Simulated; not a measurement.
# Sn3Y, BLYP: a self-consistent calculation at fixed positions

Program: an electronic-structure code (development build), plane waves with its own PAW datasets. The cell is strained, with displaced atoms. It was generated, and needn't be a real material.

## Input

Lengths are in Å, energies in eV and positions fractional. Keys for the starting density, mixing and convergence are left out.

```yaml
crystal:
  lattice:
    - [4.572975, 0.058126, 0.009638]
    - [0.058126, 4.578508, -0.008442]
    - [0.009638, -0.008442, 4.422396]
  atoms:
    - { symbol: Sn, position: [0.036652, 0.478175, 0.587944] }
    - { symbol: Sn, position: [0.581822, 0.930856, 0.558012] }
    - { symbol: Sn, position: [0.47582, 0.450648, 0.889499] }
    - { symbol: "Y", position: [0.979697, 0.051504, 0.980317] }
kpoints:
  mp_grid: { grid: [4, 4, 4], shift: [0.0, 0.5, 0.5] }
magnetization:
  spin_polarized: false
scf:
  occupations: { method: fermi_dirac }
  lower_state_search: "off"
hamiltonian:
  pseudopotentials: { kind: paw }
  xc: blyp
basis:
  ecutwfc: 420
```

## Result

- Free energy: -21979.4736 eV per cell, -5494.8684 eV per atom (its zero depends on the PAW datasets)
- Energy extrapolated to zero smearing: -21979.4330 eV per cell
- Valence electrons: 53
- k-points at the start of the run: 32
- Spin: not polarised

Electrons near each atom are the smooth valence density's integral over a sphere (radii in Å: Sn 1.40, Y 1.40). The spheres may overlap, only waves up to 11 Å⁻¹ are summed, and the values aren't ionic charges.

| Atom | Electrons |
|---|---|
| Sn 1 | 12.71 |
| Sn 2 | 12.57 |
| Sn 3 | 12.71 |
| Y 4 | 9.21 |

Long-wave Fourier components of the smooth valence density, as its integral over the cell times exp(-iG·r), in electrons:

| h k l | d, Å | Re | Im |
|---|---|---|---|
| 0 1 0 | 4.577 | -3.91 | -2.74 |
| 1 0 0 | 4.572 | -1.97 | 2.24 |
| 0 0 1 | 4.422 | -3.36 | 17.1 |
| 1 1 0 | 3.277 | -4.01 | 4.32 |
| 1 -1 0 | 3.194 | 0.47 | 11.3 |
| 0 1 -1 | 3.187 | -2.35 | -0.03 |
| 1 0 1 | 3.186 | -0.96 | -5.47 |
| 0 1 1 | 3.174 | 0.17 | -12.4 |
| 1 0 -1 | 3.172 | -1.41 | 0.40 |
| 1 1 1 | 2.633 | 19.6 | -1.13 |
| 1 1 -1 | 2.632 | 24.7 | 2.14 |
| 1 -1 1 | 2.597 | 15.9 | -6.51 |
| 1 -1 -1 | 2.583 | 21.8 | -6.54 |
| 0 2 0 | 2.289 | 17.8 | 7.85 |

This state isn't known to be the ground state.
